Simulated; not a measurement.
# O8V2In2, PBE: a self-consistent calculation at fixed positions

Program: an electronic-structure code (development build), plane waves with its own PAW datasets. The cell matches entry 2106117 of the Crystallography Open Database, at 0.997 times its volume per atom.

## Input

Lengths are in Å, energies in eV and positions fractional. Keys for the starting density, mixing and convergence are left out.

```yaml
crystal:
  lattice:
    - [2.879623, 4.266737, 0.0]
    - [2.879623, -4.266737, 0.0]
    - [0.0, 0.0, -6.585421]
  atoms:
    - { symbol: O, position: [0.2503, 0.7497, 0.9566] }
    - { symbol: O, position: [0.7497, 0.2503, 0.4566] }
    - { symbol: O, position: [0.7497, 0.2503, 0.0434] }
    - { symbol: O, position: [0.2503, 0.7497, 0.5434] }
    - { symbol: V, position: [0.36258, 0.63742, 0.75] }
    - { symbol: V, position: [0.63742, 0.36258, 0.25] }
    - { symbol: O, position: [0.738, 0.7806, 0.75] }
    - { symbol: O, position: [0.262, 0.2194, 0.25] }
    - { symbol: O, position: [0.7806, 0.738, 0.25] }
    - { symbol: O, position: [0.2194, 0.262, 0.75] }
    - { symbol: In, position: [0.0, 0.0, 0.0] }
    - { symbol: In, position: [0.0, 0.0, 0.5] }
kpoints:
  mp_grid: { grid: [4, 4, 3], shift: [0.0, 0.0, 0.5] }
magnetization:
  spin_polarized: false
scf:
  occupations: { method: gaussian, width: 0.0272 }
  lower_state_search: "off"
hamiltonian:
  pseudopotentials: { kind: paw }
  xc: pbe
basis:
  ecutwfc: 420
```

## Result

- Free energy: -21564.7948 eV per cell, -1797.0662 eV per atom (its zero depends on the PAW datasets)
- Energy extrapolated to zero smearing: -21564.7948 eV per cell
- Valence electrons: 100
- k-points at the start of the run: 14
- Spin: not polarised

Electrons near each atom are the smooth valence density's integral over a sphere (radii in Å: O 0.95, V 1.40, In 1.40). The spheres may overlap, only waves up to 11 Å⁻¹ are summed, and the values aren't ionic charges.

| Atom | Electrons |
|---|---|
| O 1 | 5.72 |
| O 2 | 5.72 |
| O 3 | 5.72 |
| O 4 | 5.72 |
| V 5 | 14.64 |
| V 6 | 14.64 |
| O 7 | 5.73 |
| O 8 | 5.73 |
| O 9 | 5.73 |
| O 10 | 5.73 |
| In 11 | 11.61 |
| In 12 | 11.61 |

Long-wave Fourier components of the smooth valence density, as its integral over the cell times exp(-iG·r), in electrons:

| h k l | d, Å | Re | Im |
|---|---|---|---|
| 0 1 0 | 4.774 | 7.64 | 0.00 |
| 1 0 0 | 4.774 | 7.64 | 0.00 |
| 1 -1 0 | 4.267 | 14.9 | 0.00 |
| 1 0 1 | 3.865 | 19.7 | 0.00 |
| 1 0 -1 | 3.865 | -19.7 | 0.00 |
| 0 1 1 | 3.865 | -19.7 | 0.00 |
| 0 1 -1 | 3.865 | 19.7 | 0.00 |
| 1 -1 1 | 3.581 | -23.1 | 0.00 |
| 1 -1 -1 | 3.581 | 23.1 | 0.00 |
| 0 0 2 | 3.293 | -4.25 | 0.00 |
| 1 1 0 | 2.880 | 30.3 | 0.00 |
| 0 1 2 | 2.711 | 22.6 | 0.00 |
| 0 1 -2 | 2.711 | 22.6 | 0.00 |
| 1 0 2 | 2.711 | 22.6 | 0.00 |

This state isn't known to be the ground state.
